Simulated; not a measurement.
# F6TeHf, PBE: a self-consistent calculation at fixed positions

Program: an electronic-structure code (development build), plane waves with its own PAW datasets. The cell is a known structure type with other elements put in, then strained and with its atoms displaced. It was generated, and needn't be a real material.

## Input

Lengths are in Å, energies in eV and positions fractional. Keys for the starting density, mixing and convergence are left out.

```yaml
crystal:
  lattice:
    - [0.078531, 4.345318, 4.245421]
    - [4.407388, -0.05004, 4.373992]
    - [4.372203, 4.438704, -0.014855]
  atoms:
    - { symbol: F, position: [0.237195, 0.259196, 0.741848] }
    - { symbol: F, position: [0.762601, 0.743337, 0.230327] }
    - { symbol: F, position: [0.765075, 0.231278, 0.230785] }
    - { symbol: F, position: [0.255296, 0.772168, 0.750555] }
    - { symbol: F, position: [0.244354, 0.771478, 0.234951] }
    - { symbol: F, position: [0.759793, 0.237777, 0.764169] }
    - { symbol: Te, position: [0.52169, 0.492929, 0.484825] }
    - { symbol: Hf, position: [0.966859, 0.022417, 0.007655] }
kpoints:
  mp_grid: { grid: [4, 4, 4], shift: [0.5, 0.0, 0.0] }
magnetization:
  spin_polarized: false
scf:
  occupations: { method: fermi_dirac }
  lower_state_search: "off"
hamiltonian:
  pseudopotentials: { kind: paw }
  xc: pbe
basis:
  ecutwfc: 420
```

## Result

- Free energy: -27554.0437 eV per cell, -3444.2555 eV per atom (its zero depends on the PAW datasets)
- Energy extrapolated to zero smearing: -27553.9495 eV per cell
- Valence electrons: 84
- k-points at the start of the run: 32
- Spin: not polarised

Electrons near each atom are the smooth valence density's integral over a sphere (radii in Å: F 0.96, Te 1.40, Hf 1.40). The spheres may overlap, only waves up to 11 Å⁻¹ are summed, and the values aren't ionic charges.

| Atom | Electrons |
|---|---|
| F 1 | 6.69 |
| F 2 | 6.72 |
| F 3 | 6.79 |
| F 4 | 6.67 |
| F 5 | 6.67 |
| F 6 | 6.73 |
| Te 7 | 13.86 |
| Hf 8 | 24.15 |

Long-wave Fourier components of the smooth valence density, as its integral over the cell times exp(-iG·r), in electrons:

| h k l | d, Å | Re | Im |
|---|---|---|---|
| 0 1 0 | 5.118 | 11.2 | -3.55 |
| 0 0 1 | 5.061 | 11.5 | -2.05 |
| 1 1 1 | 5.040 | 11.5 | 0.31 |
| 1 0 0 | 4.919 | 10.8 | 5.88 |
| 1 0 1 | 4.415 | 44.9 | 3.96 |
| 0 1 1 | 4.349 | 44.5 | -2.12 |
| 1 1 0 | 4.314 | 44.8 | -1.10 |
| 0 1 -1 | 3.138 | 16.4 | -1.49 |
| 1 1 2 | 3.115 | 16.1 | 2.23 |
| 1 2 1 | 3.104 | 16.4 | -2.95 |
| 1 -1 0 | 3.082 | 14.8 | 4.83 |
| 2 1 1 | 3.036 | 15.2 | 1.51 |
| 1 0 -1 | 3.023 | 15.1 | 4.39 |
| 1 0 2 | 2.679 | 6.05 | 1.42 |

This state isn't known to be the ground state.
